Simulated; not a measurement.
# Ag2Ga2Se4, a composed functional: a self-consistent calculation at fixed positions

Program: an electronic-structure code (development build), plane waves with its own PAW datasets. The cell is strained, with displaced atoms. It was generated, and needn't be a real material. It carries a charge of -2 e.

## Input

Lengths are in Å, energies in eV and positions fractional. Keys for the starting density, mixing and convergence are left out.

```yaml
crystal:
  lattice:
    - [0.010545, 5.976222, 0.04839]
    - [6.019146, 0.010545, -0.004527]
    - [3.018957, 2.94944, -5.367568]
  atoms:
    - { symbol: Ag, position: [0.000996, 0.998897, 0.001921] }
    - { symbol: Ag, position: [0.77085, 0.268956, 0.483421] }
    - { symbol: Ga, position: [0.497715, 0.502321, 0.997762] }
    - { symbol: Ga, position: [0.234095, 0.741857, 0.512397] }
    - { symbol: Se, position: [0.361493, 0.409994, 0.758422] }
    - { symbol: Se, position: [0.592979, 0.117681, 0.244073] }
    - { symbol: Se, position: [0.872833, 0.840104, 0.750734] }
    - { symbol: Se, position: [0.153696, 0.609236, 0.258703] }
kpoints:
  mp_grid: { grid: [4, 4, 4], shift: [0.5, 0.0, 0.0] }
magnetization:
  spin_polarized: false
scf:
  occupations: { method: fermi_dirac, width: 0.1432 }
  lower_state_search: "off"
hamiltonian:
  pseudopotentials: { kind: paw }
  xc: { exchange: r2scan, correlation: pbesol }
total_charge: -2
basis:
  ecutwfc: 500
```

## Result

- Free energy: -44735.9259 eV per cell, -5591.9907 eV per atom (its zero depends on the PAW datasets)
- Energy extrapolated to zero smearing: -44735.8071 eV per cell
- Valence electrons: 130
- k-points at the start of the run: 32
- Spin: not polarised

Electrons near each atom are the smooth valence density's integral over a sphere (radii in Å: Ag 1.40, Ga 1.40, Se 1.40). The spheres may overlap, only waves up to 11 Å⁻¹ are summed, and the values aren't ionic charges.

| Atom | Electrons |
|---|---|
| Ag 1 | 18.18 |
| Ag 2 | 18.17 |
| Ga 3 | 12.37 |
| Ga 4 | 12.38 |
| Se 5 | 15.34 |
| Se 6 | 15.29 |
| Se 7 | 15.33 |
| Se 8 | 15.38 |

Long-wave Fourier components of the smooth valence density, as the integral over the cell of the density times exp(-iG·r), in electrons:

| h k l | d, Å | Re | Im |
|---|---|---|---|
| 0 0 1 | 5.389 | 0.69 | -0.89 |
| 1 0 0 | 5.263 | 5.50 | 0.42 |
| 0 1 1 | 5.259 | 0.64 | 0.14 |
| 0 1 0 | 5.252 | -2.09 | -1.09 |
| 1 0 1 | 5.191 | 0.11 | -0.94 |
| 1 1 1 | 4.248 | 0.12 | 2.80 |
| 1 -1 0 | 4.233 | -0.20 | 2.58 |
| 1 1 0 | 3.353 | 42.9 | 44.0 |
| 1 -1 -1 | 3.349 | 46.7 | -45.7 |
| 1 1 2 | 3.319 | 47.4 | -45.8 |
| 1 -1 1 | 3.309 | 47.1 | 46.0 |
| 1 0 -1 | 3.101 | 0.57 | -6.74 |
| 0 1 2 | 3.087 | 8.81 | -9.58 |
| 0 1 -1 | 3.083 | 12.0 | 6.13 |

This state isn't known to be the ground state.
